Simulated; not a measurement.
# GaHGeCaLaB6, PBEsol: a self-consistent calculation at fixed positions

Program: an electronic-structure code (development build), plane waves with its own PAW datasets. The cell is a stack of two films. It was generated, and needn't be a real material.

## Input

Lengths are in Å, energies in eV and positions fractional. Keys for the starting density, mixing and convergence are left out.

```yaml
crystal:
  lattice:
    - [4.256228, -0.058443, -0.004825]
    - [-0.063006, 4.578991, 0.014162]
    - [-0.00953, 0.025945, 8.377827]
  atoms:
    - { symbol: Ga, position: [0.903308, 0.744063, 0.081372] }
    - { symbol: H, position: [0.902272, 0.100302, 0.078012] }
    - { symbol: Ge, position: [0.90813, 0.593271, 0.397563] }
    - { symbol: Ca, position: [0.408295, 0.1679, 0.236331] }
    - { symbol: La, position: [0.548025, 0.015226, 0.837039] }
    - { symbol: B, position: [0.756033, 0.494506, 0.598245] }
    - { symbol: B, position: [0.043453, 0.203642, 0.59481] }
    - { symbol: B, position: [0.347703, 0.506751, 0.59511] }
    - { symbol: B, position: [0.048766, 0.80588, 0.602018] }
    - { symbol: B, position: [0.054653, 0.500637, 0.922963] }
    - { symbol: B, position: [0.052474, 0.505114, 0.73634] }
kpoints:
  mp_grid: { grid: [4, 4, 2], shift: [0.5, 0.0, 0.0] }
magnetization:
  spin_polarized: false
scf:
  occupations: { method: fermi_dirac, width: 0.0235 }
  lower_state_search: "off"
hamiltonian:
  pseudopotentials: { kind: paw }
  xc: pbesol
basis:
  ecutwfc: 420
```

## Result

- Free energy: -16881.9164 eV per cell, -1534.7197 eV per atom (its zero depends on the PAW datasets)
- Energy extrapolated to zero smearing: -16881.9135 eV per cell
- Valence electrons: 67
- k-points at the start of the run: 16
- Spin: not polarised

Electrons near each atom are the smooth valence density's integral over a sphere (radii in Å: Ga 1.40, H 0.66, Ge 1.40, Ca 1.40, La 1.40, B 1.15). The spheres may overlap, only waves up to 11 Å⁻¹ are summed, and the values aren't ionic charges.

| Atom | Electrons |
|---|---|
| Ga 1 | 12.50 |
| H 2 | 0.64 |
| Ge 3 | 13.35 |
| Ca 4 | 8.39 |
| La 5 | 8.18 |
| B 6 | 3.53 |
| B 7 | 2.96 |
| B 8 | 3.08 |
| B 9 | 3.14 |
| B 10 | 3.02 |
| B 11 | 3.65 |

Long-wave Fourier components of the smooth valence density, as its integral over the cell times exp(-iG·r), in electrons:

| h k l | d, Å | Re | Im |
|---|---|---|---|
| 0 0 1 | 8.378 | -0.03 | -5.00 |
| 0 1 0 | 4.578 | -6.54 | 9.90 |
| 1 0 0 | 4.255 | 13.7 | 8.60 |
| 0 0 2 | 4.189 | 1.38 | -0.84 |
| 0 1 1 | 4.027 | 14.6 | 5.82 |
| 0 1 -1 | 4.007 | 8.60 | 0.29 |
| 1 0 -1 | 3.797 | -6.17 | 6.15 |
| 1 0 1 | 3.791 | -0.44 | -3.48 |
| 1 -1 0 | 3.160 | -3.84 | -20.8 |
| 0 1 2 | 3.100 | -5.09 | 7.08 |
| 0 1 -2 | 3.081 | -8.79 | 15.0 |
| 1 1 0 | 3.075 | -24.4 | 12.0 |
| 1 0 -2 | 2.988 | 14.7 | 9.15 |
| 1 0 2 | 2.982 | 10.7 | 4.41 |

This state isn't known to be the ground state.
